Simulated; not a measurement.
# Ba2Ti2O6, PBE +U: a self-consistent calculation at fixed positions

Program: an electronic-structure code (development build), plane waves with its own PAW datasets. The cell matches entry 9014627 of the Crystallography Open Database, at 0.998 times its volume per atom.

## Input

Lengths are in Å, energies in eV and positions fractional. Keys for the starting density, mixing and convergence are left out.

```yaml
crystal:
  lattice:
    - [-7.9557362, 0.0, 0.0]
    - [0.0, -2.83355399, 2.84324733]
    - [0.0, 2.83355399, 2.84324733]
  atoms:
    - { symbol: Ba, position: [0.0, 0.0, 0.0] }
    - { symbol: Ba, position: [0.5, 0.0, 0.0] }
    - { symbol: Ti, position: [0.25, 0.5143, 0.5143] }
    - { symbol: Ti, position: [0.75, 0.5143, 0.5143] }
    - { symbol: O, position: [0.0, 0.489, 0.489] }
    - { symbol: O, position: [0.5, 0.489, 0.489] }
    - { symbol: O, position: [0.25, 0.99223, 0.50443] }
    - { symbol: O, position: [0.75, 0.99223, 0.50443] }
    - { symbol: O, position: [0.25, 0.50443, 0.99223] }
    - { symbol: O, position: [0.75, 0.50443, 0.99223] }
kpoints:
  mp_grid: { grid: [3, 5, 5], shift: [0.0, 0.5, 0.5] }
magnetization:
  spin_polarized: true
scf:
  occupations: { method: gaussian, width: 0.0139 }
hamiltonian:
  pseudopotentials: { kind: paw }
  xc: pbe
  hubbard:
    projectors: all-electron-ortho-atomic
    sites: [{ species: Ti, l: d, u_eff: 5.47 }]
basis:
  ecutwfc: 420
```

## Result

- Free energy: -20309.7149 eV per cell, -2030.9715 eV per atom (its zero depends on the PAW datasets)
- Energy extrapolated to zero smearing: -20309.7149 eV per cell
- Valence electrons: 80
- k-points at the start of the run: 18
- Spin: collinear, with every site's spin moment under 0.01 μB

Electrons near each atom are the smooth valence density's integral over a sphere (radii in Å: Ba 1.40, Ti 1.40, O 0.95). The spheres may overlap, only waves up to 11 Å⁻¹ are summed, and the values aren't ionic charges.

| Atom | Electrons |
|---|---|
| Ba 1 | 7.46 |
| Ba 2 | 7.46 |
| Ti 3 | 11.62 |
| Ti 4 | 11.62 |
| O 5 | 5.74 |
| O 6 | 5.74 |
| O 7 | 5.74 |
| O 8 | 5.74 |
| O 9 | 5.74 |
| O 10 | 5.74 |

Long-wave Fourier components of the smooth valence density, as its integral over the cell times exp(-iG·r), in electrons:

| h k l | d, Å | Re | Im |
|---|---|---|---|
| 0 0 1 | 4.014 | -16.8 | 1.64 |
| 0 1 0 | 4.014 | -16.8 | 1.64 |
| 2 0 0 | 3.978 | -16.9 | 0.00 |
| 0 1 1 | 2.843 | 10.6 | -1.65 |
| 0 1 -1 | 2.834 | 10.9 | 0.00 |
| 2 0 1 | 2.825 | 10.8 | -2.52 |
| 2 0 -1 | 2.825 | 10.8 | 2.52 |
| 2 1 0 | 2.825 | 10.8 | -2.52 |
| 2 -1 0 | 2.825 | 10.8 | 2.52 |
| 2 1 1 | 2.313 | 14.4 | 3.38 |
| 2 -1 -1 | 2.313 | 14.4 | -3.38 |
| 2 1 -1 | 2.308 | 14.2 | 0.00 |
| 2 -1 1 | 2.308 | 14.2 | 0.00 |
| 0 0 2 | 2.007 | 29.6 | -0.56 |

This state isn't known to be the ground state.
